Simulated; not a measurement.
# Zr2Cu, a composed functional: a self-consistent calculation at fixed positions

Program: an electronic-structure code (development build), plane waves with its own PAW datasets. The cell is a known structure type with other elements put in, at an estimated volume. It was generated, and needn't be a real material.

## Input

Lengths are in Å, energies in eV and positions fractional. Keys for the starting density, mixing and convergence are left out.

```yaml
crystal:
  lattice:
    - [0.0, 3.102575, 0.0]
    - [3.102575, 0.0, 0.0]
    - [1.551287, 1.551287, -5.449108]
  atoms:
    - { symbol: Zr, position: [0.34, 0.34, 0.32] }
    - { symbol: Zr, position: [0.66, 0.66, 0.68] }
    - { symbol: Cu, position: [0.0, 0.0, 0.0] }
kpoints:
  mp_grid: { grid: [6, 6, 4], shift: [0.5, 0.5, 0.5] }
magnetization:
  spin_polarized: false
scf:
  occupations: { method: fermi_dirac }
  lower_state_search: "off"
hamiltonian:
  pseudopotentials: { kind: paw }
  xc: { exchange: rpw86, correlation: none }
basis:
  ecutwfc: 420
```

## Result

- Free energy: -14949.6873 eV per cell, -4983.2291 eV per atom (its zero depends on the PAW datasets)
- Energy extrapolated to zero smearing: -14949.6566 eV per cell
- Valence electrons: 43
- k-points at the start of the run: 42
- Spin: not polarised

Electrons near each atom are the smooth valence density's integral over a sphere (radii in Å: Zr 1.40, Cu 1.40). The spheres may overlap, only waves up to 11 Å⁻¹ are summed, and the values aren't ionic charges.

| Atom | Electrons |
|---|---|
| Zr 1 | 10.25 |
| Zr 2 | 10.25 |
| Cu 3 | 18.79 |

Long-wave Fourier components of the smooth valence density, as its integral over the cell times exp(-iG·r), in electrons:

| h k l | d, Å | Re | Im |
|---|---|---|---|
| 0 0 1 | 5.449 | 9.27 | 0.00 |
| 0 1 0 | 2.984 | 8.26 | 0.00 |
| 0 1 1 | 2.984 | 8.26 | 0.00 |
| 1 0 0 | 2.984 | 8.26 | 0.00 |
| 1 0 1 | 2.984 | 8.26 | 0.00 |
| 0 0 2 | 2.725 | 7.28 | 0.00 |
| 0 1 -1 | 2.359 | 21.2 | 0.00 |
| 1 0 -1 | 2.359 | 21.2 | 0.00 |
| 0 1 2 | 2.359 | 21.2 | 0.00 |
| 1 0 2 | 2.359 | 21.2 | 0.00 |
| 1 1 1 | 2.194 | 19.7 | 0.00 |
| 1 -1 0 | 2.194 | 19.7 | 0.00 |
| 1 1 0 | 2.035 | 8.74 | 0.00 |
| 1 1 2 | 2.035 | 8.74 | 0.00 |

This state isn't known to be the ground state.
